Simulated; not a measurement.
# FeS, r2SCANh: a self-consistent calculation at fixed positions

Program: an electronic-structure code (development build), plane waves with its own PAW datasets. The cell is a known structure type with other elements put in, at an estimated volume. It was generated, and needn't be a real material.

## Input

Lengths are in Å, energies in eV and positions fractional. Keys for the starting density, mixing and convergence are left out.

```yaml
crystal:
  lattice:
    - [0.0, 2.588452, 2.588452]
    - [2.588452, 0.0, 2.588452]
    - [2.588452, 2.588452, 0.0]
  atoms:
    - { symbol: Fe, position: [0.0, 0.0, 0.0], spin: 4.0 }
    - { symbol: S, position: [0.5, 0.5, 0.5] }
kpoints:
  mp_grid: { grid: [6, 6, 6], shift: [0, 0, 0] }
magnetization:
  spin_polarized: true
scf:
  occupations: { method: gaussian, width: 0.0554 }
hamiltonian:
  pseudopotentials: { kind: paw }
  xc: r2scanh
basis:
  ecutwfc: 500
```

## Result

- Free energy: -5391.6851 eV per cell, -2695.8426 eV per atom (its zero depends on the PAW datasets)
- Energy extrapolated to zero smearing: -5391.6851 eV per cell
- Valence electrons: 22
- k-points at the start of the run: 16
- Spin: collinear
- Total spin moment of the cell: about 4.0 μB

Electrons near each atom are the smooth valence density's integral over a sphere (radii in Å: Fe 1.40, S 1.32). The spheres may overlap, only waves up to 11 Å⁻¹ are summed, and the values aren't ionic charges. The spin moments are the program's own, from other spheres that don't overlap.

| Atom | Electrons | Spin moment, μB |
|---|---|---|
| Fe 1 | 14.95 | 3.63 |
| S 2 | 5.46 | 0.20 |

Long-wave Fourier components of the smooth valence density, as the integral over the cell of the density times exp(-iG·r), in electrons:

| h k l | d, Å | Re | Im |
|---|---|---|---|
| 0 0 1 | 2.989 | 8.58 | 0.00 |
| 0 1 0 | 2.989 | 8.58 | 0.00 |
| 1 0 0 | 2.989 | 8.66 | 0.00 |
| 1 1 1 | 2.989 | 8.66 | 0.00 |
| 0 1 1 | 2.588 | 12.2 | 0.00 |
| 1 0 1 | 2.588 | 12.3 | 0.00 |
| 1 1 0 | 2.588 | 12.3 | 0.00 |
| 1 2 1 | 1.830 | 8.20 | 0.00 |
| 2 1 1 | 1.830 | 8.41 | 0.00 |
| 0 1 -1 | 1.830 | 8.04 | 0.00 |
| 1 0 -1 | 1.830 | 8.20 | 0.00 |
| 1 1 2 | 1.830 | 8.20 | 0.00 |
| 1 -1 0 | 1.830 | 8.20 | 0.00 |
| 0 2 1 | 1.561 | 6.33 | 0.00 |

This state isn't known to be the ground state. A hybrid can settle in a wrong state on a partly filled d or f shell, so these values are doubtful.
